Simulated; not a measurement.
# V4Ga10, PBE: a self-consistent calculation at fixed positions

Program: an electronic-structure code (development build), plane waves with its own PAW datasets. The cell is strained, with displaced atoms. It was generated, and needn't be a real material.

## Input

Lengths are in Å, energies in eV and positions fractional. Keys for the starting density, mixing and convergence are left out.

```yaml
crystal:
  lattice:
    - [9.051879, 0.042169, -0.004711]
    - [0.042169, 9.102134, 0.012324]
    - [-0.001415, 0.003701, 2.66119]
  atoms:
    - { symbol: V, position: [0.319615, 0.817906, 0.508726] }
    - { symbol: V, position: [0.176945, 0.321075, 0.520009] }
    - { symbol: V, position: [0.678964, 0.182733, 0.494689] }
    - { symbol: V, position: [0.81717, 0.680014, 0.494785] }
    - { symbol: Ga, position: [0.29272, 0.557251, 0.992202] }
    - { symbol: Ga, position: [0.436366, 0.296686, 0.98875] }
    - { symbol: Ga, position: [0.711171, 0.440248, 0.988635] }
    - { symbol: Ga, position: [0.562903, 0.70963, 0.995428] }
    - { symbol: Ga, position: [0.793192, 0.938599, 0.99289] }
    - { symbol: Ga, position: [0.937098, 0.208711, 0.998531] }
    - { symbol: Ga, position: [0.210416, 0.060926, 0.002646] }
    - { symbol: Ga, position: [0.055217, 0.789869, 0.988554] }
    - { symbol: Ga, position: [0.502585, 0.999527, 0.027955] }
    - { symbol: Ga, position: [0.997291, 0.499737, 0.007425] }
kpoints:
  mp_grid: { grid: [2, 2, 7], shift: [0.5, 0.5, 0.5] }
magnetization:
  spin_polarized: false
scf:
  occupations: { method: fermi_dirac }
  lower_state_search: "off"
hamiltonian:
  pseudopotentials: { kind: paw }
  xc: pbe
basis:
  ecutwfc: 420
```

## Result

- Free energy: -49482.9690 eV per cell, -3534.4978 eV per atom (its zero depends on the PAW datasets)
- Energy extrapolated to zero smearing: -49482.8343 eV per cell
- Valence electrons: 182
- k-points at the start of the run: 14
- Spin: not polarised

Electrons near each atom are the smooth valence density's integral over a sphere (radii in Å: V 1.40, Ga 1.40). The spheres may overlap, only waves up to 11 Å⁻¹ are summed, and the values aren't ionic charges.

| Atom | Electrons |
|---|---|
| V 1 | 12.22 |
| V 2 | 12.28 |
| V 3 | 12.26 |
| V 4 | 12.31 |
| Ga 5 | 12.18 |
| Ga 6 | 12.19 |
| Ga 7 | 12.19 |
| Ga 8 | 12.20 |
| Ga 9 | 12.19 |
| Ga 10 | 12.18 |
| Ga 11 | 12.14 |
| Ga 12 | 12.18 |
| Ga 13 | 12.30 |
| Ga 14 | 12.34 |

Long-wave Fourier components of the smooth valence density, as its integral over the cell times exp(-iG·r), in electrons:

| h k l | d, Å | Re | Im |
|---|---|---|---|
| 0 1 0 | 9.102 | -1.01 | 0.05 |
| 1 0 0 | 9.052 | 0.30 | 1.07 |
| 1 1 0 | 6.448 | -10.1 | 0.04 |
| 1 -1 0 | 6.388 | -8.63 | 0.36 |
| 0 2 0 | 4.551 | -11.3 | 1.11 |
| 2 0 0 | 4.526 | -11.6 | 1.13 |
| 1 2 0 | 4.081 | 7.67 | -0.77 |
| 2 1 0 | 4.068 | -7.33 | -0.12 |
| 1 -2 0 | 4.051 | -8.32 | -0.52 |
| 2 -1 0 | 4.037 | 7.97 | -1.05 |
| 2 2 0 | 3.224 | -14.8 | 1.34 |
| 2 -2 0 | 3.194 | -13.2 | -0.04 |
| 0 3 0 | 3.034 | 0.13 | -1.16 |
| 3 0 0 | 3.017 | 1.19 | 0.73 |

This state isn't known to be the ground state.
